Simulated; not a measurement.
# Be2Cu2, HSE06: a self-consistent calculation at fixed positions

Program: an electronic-structure code (development build), plane waves with its own PAW datasets. The cell is strained, with displaced atoms. It was generated, and needn't be a real material.

## Input

Lengths are in Å, energies in eV and positions fractional. Keys for the starting density, mixing and convergence are left out.

```yaml
crystal:
  lattice:
    - [2.639558, 0.072113, -2.637261]
    - [-0.003374, 2.671357, -0.075487]
    - [2.738846, -0.078861, 2.73655]
  atoms:
    - { symbol: Be, position: [0.993254, 0.908253, 7.3e-05] }
    - { symbol: Be, position: [0.516302, 0.127181, 0.469004] }
    - { symbol: Cu, position: [0.988324, 0.572558, 0.508764], spin: 1.0 }
    - { symbol: Cu, position: [0.459018, 0.432622, 0.954422], spin: 1.0 }
kpoints:
  mp_grid: { grid: [3, 4, 3], shift: [0, 0, 0] }
magnetization:
  spin_polarized: true
scf:
  occupations: { method: gaussian, width: 0.0125 }
hamiltonian:
  pseudopotentials: { kind: paw }
  xc: hse06
basis:
  ecutwfc: 420
```

## Result

The hybrid ran on the mesh above. Its free energy and density were then corrected to a 5×7×5 mesh, by adding the change that a PBE run showed between the two meshes.

- Free energy: -13433.4311 eV per cell, -3358.3578 eV per atom (its zero depends on the PAW datasets)
- Valence electrons: 42
- k-points at the start of the run: 19
- Spin: collinear, with every site's spin moment under 0.01 μB

Electrons near each atom are the smooth valence density's integral over a sphere (radii in Å: Be 1.31, Cu 1.40). The spheres may overlap, only waves up to 11 Å⁻¹ are summed, and the values aren't ionic charges.

| Atom | Electrons |
|---|---|
| Be 1 | 2.34 |
| Be 2 | 2.36 |
| Cu 3 | 19.10 |
| Cu 4 | 19.10 |

Long-wave Fourier components of the smooth valence density, as the integral over the cell of the density times exp(-iG·r), in electrons:

| h k l | d, Å | Re | Im |
|---|---|---|---|
| 0 0 1 | 3.869 | -0.61 | 5.25 |
| 1 0 0 | 3.729 | 0.49 | -2.75 |
| 1 0 1 | 2.688 | -24.8 | -7.40 |
| 1 0 -1 | 2.682 | -26.7 | -1.51 |
| 0 1 0 | 2.668 | -24.3 | 0.33 |
| 0 1 -1 | 2.240 | -0.81 | -6.27 |
| 1 1 0 | 2.211 | -1.81 | 12.5 |
| 0 1 1 | 2.155 | 1.38 | -13.6 |
| 1 -1 0 | 2.131 | 1.48 | -8.15 |
| 1 1 -1 | 1.947 | 20.8 | 0.69 |
| 0 0 2 | 1.935 | 20.3 | 4.77 |
| 1 -1 1 | 1.895 | 20.4 | 6.26 |
| 1 1 1 | 1.893 | 15.9 | 4.33 |
| 2 0 0 | 1.865 | 19.9 | 6.84 |

This state isn't known to be the ground state.
